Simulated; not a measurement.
# C2Rb2Pt, a composed functional: a self-consistent calculation at fixed positions

Program: an electronic-structure code (development build), plane waves with its own PAW datasets. The cell is a known structure type with other elements put in, then strained and with its atoms displaced. It was generated, and needn't be a real material.

## Input

Lengths are in Å, energies in eV and positions fractional. Keys for the starting density, mixing and convergence are left out.

```yaml
crystal:
  lattice:
    - [5.596557, 0.064531, 0.005403]
    - [-2.742393, 5.072488, -0.06952]
    - [0.005019, -0.071664, 5.207178]
  atoms:
    - { symbol: C, position: [0.003599, 0.00575, 0.373328] }
    - { symbol: C, position: [0.999462, 0.994735, 0.617952] }
    - { symbol: Rb, position: [0.353273, 0.667431, 0.282891] }
    - { symbol: Rb, position: [0.66848, 0.336034, 0.73372] }
    - { symbol: Pt, position: [0.99015, 0.9875, 0.997489] }
kpoints:
  mp_grid: { grid: [2, 2, 2], shift: [0, 0, 0] }
magnetization:
  spin_polarized: false
scf:
  occupations: { method: gaussian, width: 0.0673 }
hamiltonian:
  pseudopotentials: { kind: paw }
  xc: { preset: r2scan0, exx: 0.109 }
basis:
  ecutwfc: 500
```

## Result

The hybrid ran on the mesh above. Its free energy and density were then corrected to a 4×4×4 mesh, by adding the change that an r2SCAN run showed between the two meshes.

- Free energy: -19594.8189 eV per cell, -3918.9638 eV per atom (its zero depends on the PAW datasets)
- Valence electrons: 44
- k-points at the start of the run: 8
- Spin: not polarised

Electrons near each atom are the smooth valence density's integral over a sphere (radii in Å: C 1.06, Rb 1.40, Pt 1.40). The spheres may overlap, only waves up to 11 Å⁻¹ are summed, and the values aren't ionic charges.

| Atom | Electrons |
|---|---|
| C 1 | 4.30 |
| C 2 | 4.29 |
| Rb 3 | 7.45 |
| Rb 4 | 7.45 |
| Pt 5 | 17.32 |

Long-wave Fourier components of the smooth valence density, as its integral over the cell times exp(-iG·r), in electrons:

| h k l | d, Å | Re | Im |
|---|---|---|---|
| 0 0 1 | 5.206 | 8.32 | 0.21 |
| 0 1 0 | 5.102 | 15.4 | 1.26 |
| 1 0 0 | 4.954 | 14.7 | 1.35 |
| 1 -1 0 | 4.860 | 15.9 | 0.03 |
| 0 1 -1 | 3.694 | 0.77 | 0.59 |
| 1 0 -1 | 3.608 | 18.0 | 0.60 |
| 0 1 1 | 3.596 | 17.9 | 0.50 |
| 1 -1 1 | 3.579 | 18.3 | -1.14 |
| 1 0 1 | 3.569 | 1.00 | 1.81 |
| 1 -1 -1 | 3.527 | 0.21 | -0.22 |
| 1 1 0 | 2.936 | 23.0 | 0.81 |
| 1 -2 0 | 2.878 | 22.5 | -1.38 |
| 2 -1 0 | 2.798 | 21.7 | -0.55 |
| 0 0 2 | 2.603 | 3.23 | 0.98 |

This state isn't known to be the ground state.
